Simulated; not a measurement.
# PdCoO2, a composed functional: a self-consistent calculation at fixed positions

Program: an electronic-structure code (development build), plane waves with its own PAW datasets. The cell is strained, with displaced atoms. It was generated, and needn't be a real material.

## Input

Lengths are in Å, energies in eV and positions fractional. Keys for the starting density, mixing and convergence are left out.

```yaml
crystal:
  lattice:
    - [1.427853, 2.39002, 0.006881]
    - [-1.409698, 2.379539, 0.001744]
    - [0.004709, -1.579421, 5.83454]
  atoms:
    - { symbol: Pd, position: [0.949859, 0.999796, 0.003996] }
    - { symbol: Co, position: [0.489799, 0.516146, 0.48492] }
    - { symbol: O, position: [0.169641, 0.090303, 0.349116] }
    - { symbol: O, position: [0.930253, 0.840298, 0.670736] }
kpoints:
  mp_grid: { grid: [5, 5, 2], shift: [0, 0, 0] }
magnetization:
  spin_polarized: false
scf:
  occupations: { method: methfessel_paxton, width: 0.1369 }
hamiltonian:
  pseudopotentials: { kind: paw }
  xc: { preset: r2scan0, exx: 0.195 }
basis:
  ecutwfc: 500
```

## Result

The hybrid ran on the mesh above. Its free energy and density were then corrected to a 7×7×3 mesh, by adding the change that an r2SCAN run showed between the two meshes.

- Free energy: -13249.0502 eV per cell, -3312.2626 eV per atom (its zero depends on the PAW datasets)
- Valence electrons: 47
- k-points at the start of the run: 26
- Spin: not polarised

Electrons near each atom are the smooth valence density's integral over a sphere (radii in Å: Pd 1.40, Co 1.39, O 0.95). The spheres may overlap, only waves up to 11 Å⁻¹ are summed, and the values aren't ionic charges.

| Atom | Electrons |
|---|---|
| Pd 1 | 17.51 |
| Co 2 | 18.62 |
| O 3 | 5.97 |
| O 4 | 5.82 |

Long-wave Fourier components of the smooth valence density, as its integral over the cell times exp(-iG·r), in electrons:

| h k l | d, Å | Re | Im |
|---|---|---|---|
| 0 0 1 | 5.837 | -5.37 | -1.45 |
| 0 0 2 | 2.919 | 19.7 | 2.17 |
| 1 0 0 | 2.425 | 3.22 | 0.48 |
| 0 1 0 | 2.407 | 3.62 | 2.25 |
| 1 1 -1 | 2.362 | 3.96 | 4.31 |
| 1 0 -1 | 2.353 | 20.8 | 2.37 |
| 0 1 -1 | 2.343 | 21.2 | -1.38 |
| 1 1 0 | 2.303 | 19.3 | 2.31 |
| 1 0 1 | 2.140 | 11.8 | 6.30 |
| 0 1 1 | 2.124 | 11.8 | -1.28 |
| 1 1 -2 | 2.091 | 11.2 | 0.41 |
| 1 0 -2 | 2.001 | -8.09 | 4.93 |
| 0 1 -2 | 1.998 | -7.11 | 1.21 |
| 1 1 1 | 1.974 | -7.52 | 2.37 |

This state isn't known to be the ground state.
